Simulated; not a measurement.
# Sr2In2S4O2, r2SCAN: a self-consistent calculation at fixed positions

Program: an electronic-structure code (development build), plane waves with its own PAW datasets. The cell is a known structure type with other elements put in, at an estimated volume, with no exact symmetry. It was generated, and needn't be a real material.

## Input

Lengths are in Å, energies in eV and positions fractional. Keys for the starting density, mixing and convergence are left out.

```yaml
crystal:
  lattice:
    - [4.18990553, -0.00890011, 0.01719809]
    - [-0.00890312, 4.02174438, -0.02911181]
    - [0.05484311, -0.09280175, 13.52093933]
  atoms:
    - { symbol: Sr, position: [0.272137, 0.263872, 0.100766] }
    - { symbol: Sr, position: [0.711939, 0.754083, 0.917383] }
    - { symbol: In, position: [0.202187, 0.278949, 0.598232] }
    - { symbol: In, position: [0.796244, 0.75314, 0.384446] }
    - { symbol: S, position: [0.194689, 0.224857, 0.397552] }
    - { symbol: S, position: [0.721134, 0.809746, 0.587265] }
    - { symbol: S, position: [0.312352, 0.274315, 0.79516] }
    - { symbol: S, position: [0.704431, 0.798357, 0.197784] }
    - { symbol: O, position: [0.701075, 0.221635, 0.992383] }
    - { symbol: O, position: [0.280442, 0.767048, 0.989667] }
kpoints:
  mp_grid: { grid: [4, 5, 2], shift: [0.0, 0.0, 0.5] }
magnetization:
  spin_polarized: false
scf:
  occupations: { method: gaussian, width: 0.0376 }
  lower_state_search: "off"
hamiltonian:
  pseudopotentials: { kind: paw }
  xc: r2scan
basis:
  ecutwfc: 500
```

## Result

- Free energy: -23099.6649 eV per cell, -2309.9665 eV per atom (its zero depends on the PAW datasets)
- Energy extrapolated to zero smearing: -23099.6607 eV per cell
- Valence electrons: 82
- k-points at the start of the run: 20
- Spin: not polarised

Electrons near each atom are the smooth valence density's integral over a sphere (radii in Å: Sr 1.40, In 1.40, S 1.32, O 0.95). The spheres may overlap, only waves up to 11 Å⁻¹ are summed, and the values aren't ionic charges.

| Atom | Electrons |
|---|---|
| Sr 1 | 8.10 |
| Sr 2 | 8.46 |
| In 3 | 11.17 |
| In 4 | 11.27 |
| S 5 | 5.27 |
| S 6 | 5.20 |
| S 7 | 5.03 |
| S 8 | 5.21 |
| O 9 | 5.59 |
| O 10 | 5.58 |

Long-wave Fourier components of the smooth valence density, as its integral over the cell times exp(-iG·r), in electrons:

| h k l | d, Å | Re | Im |
|---|---|---|---|
| 0 0 1 | 13.520 | 2.24 | -1.67 |
| 0 0 2 | 6.760 | 18.5 | 1.11 |
| 0 0 3 | 4.506 | 11.9 | 3.45 |
| 1 0 0 | 4.190 | -1.53 | 0.24 |
| 0 1 0 | 4.021 | 2.22 | 0.00 |
| 1 0 1 | 4.011 | -2.77 | -1.42 |
| 1 0 -1 | 3.993 | -17.1 | 2.64 |
| 0 1 -1 | 3.869 | -6.41 | 2.96 |
| 0 1 1 | 3.840 | 8.23 | -0.73 |
| 1 0 2 | 3.574 | -16.3 | 0.93 |
| 1 0 -2 | 3.548 | 15.7 | -1.03 |
| 0 1 -2 | 3.478 | 18.0 | -0.77 |
| 0 1 2 | 3.435 | -15.5 | 1.02 |
| 0 0 4 | 3.380 | -14.1 | 0.09 |

This state isn't known to be the ground state.
